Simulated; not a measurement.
# Hg8I4O4, r2SCAN: a self-consistent calculation at fixed positions

Program: an electronic-structure code (development build), plane waves with its own PAW datasets. The cell is a known structure type with other elements put in, at an estimated volume, with no exact symmetry. It was generated, and needn't be a real material.

## Input

Lengths are in Å, energies in eV and positions fractional. Keys for the starting density, mixing and convergence are left out.

```yaml
crystal:
  lattice:
    - [0.02012262, 6.8517578, 0.03384626]
    - [8.8070986, -3.40050865, -0.10863226]
    - [1.41936367, -0.02793651, -6.57785301]
  atoms:
    - { symbol: Hg, position: [0.768363, 0.817538, 0.788374] }
    - { symbol: Hg, position: [0.871094, 0.158691, 0.747311] }
    - { symbol: Hg, position: [0.245068, 0.159413, 0.218201] }
    - { symbol: Hg, position: [0.085394, 0.889737, 0.261328] }
    - { symbol: Hg, position: [0.313437, 0.488376, 0.784526] }
    - { symbol: Hg, position: [0.833124, 0.480754, 0.749163] }
    - { symbol: Hg, position: [0.625416, 0.508902, 0.165607] }
    - { symbol: Hg, position: [0.102848, 0.466848, 0.305376] }
    - { symbol: I, position: [0.503166, 0.244934, 0.634196] }
    - { symbol: I, position: [0.213065, 0.781855, 0.880143] }
    - { symbol: I, position: [0.56395, 0.768901, 0.353245] }
    - { symbol: I, position: [0.788945, 0.232964, 0.187897] }
    - { symbol: O, position: [0.678156, 0.595446, 0.824209] }
    - { symbol: O, position: [0.071461, 0.408894, 0.670961] }
    - { symbol: O, position: [0.323564, 0.378876, 0.159472] }
    - { symbol: O, position: [0.914511, 0.598876, 0.389056] }
kpoints:
  mp_grid: { grid: [3, 2, 3], shift: [0.0, 0.0, 0.0] }
magnetization:
  spin_polarized: false
scf:
  occupations: { method: fermi_dirac, width: 0.0154 }
  lower_state_search: "off"
hamiltonian:
  pseudopotentials: { kind: paw }
  xc: r2scan
basis:
  ecutwfc: 500
```

## Result

- Free energy: -142998.7721 eV per cell, -8937.4233 eV per atom (its zero depends on the PAW datasets)
- Energy extrapolated to zero smearing: -142998.7721 eV per cell
- Valence electrons: 252
- k-points at the start of the run: 10
- Spin: not polarised

Electrons near each atom are the smooth valence density's integral over a sphere (radii in Å: Hg 1.40, I 1.40, O 0.95). The spheres may overlap, only waves up to 11 Å⁻¹ are summed, and the values aren't ionic charges.

| Atom | Electrons |
|---|---|
| Hg 1 | 18.69 |
| Hg 2 | 18.52 |
| Hg 3 | 18.99 |
| Hg 4 | 18.63 |
| Hg 5 | 18.92 |
| Hg 6 | 18.91 |
| Hg 7 | 18.64 |
| Hg 8 | 18.52 |
| I 9 | 15.14 |
| I 10 | 15.08 |
| I 11 | 15.07 |
| I 12 | 15.14 |
| O 13 | 5.81 |
| O 14 | 5.83 |
| O 15 | 5.77 |
| O 16 | 5.48 |

Long-wave Fourier components of the smooth valence density, as the integral over the cell of the density times exp(-iG·r), in electrons:

| h k l | d, Å | Re | Im |
|---|---|---|---|
| 0 1 0 | 8.599 | -43.1 | -9.59 |
| 0 0 1 | 6.562 | 8.99 | 0.19 |
| 1 0 0 | 6.382 | 17.1 | 11.2 |
| 1 -1 0 | 6.348 | 13.6 | -3.01 |
| 0 1 1 | 5.882 | -6.49 | -5.76 |
| 1 -1 -1 | 4.785 | 27.5 | 6.28 |
| 1 0 1 | 4.752 | -30.1 | -4.25 |
| 0 1 -1 | 4.736 | 3.80 | 16.2 |
| 1 0 -1 | 4.417 | 28.6 | -0.92 |
| 1 1 0 | 4.414 | 6.25 | -6.02 |
| 1 -2 0 | 4.380 | 3.72 | -22.8 |
| 1 -1 1 | 4.369 | -7.84 | -17.5 |
| 0 2 0 | 4.300 | -3.73 | 13.8 |
| 0 2 1 | 4.028 | 4.70 | -3.05 |

This state isn't known to be the ground state.
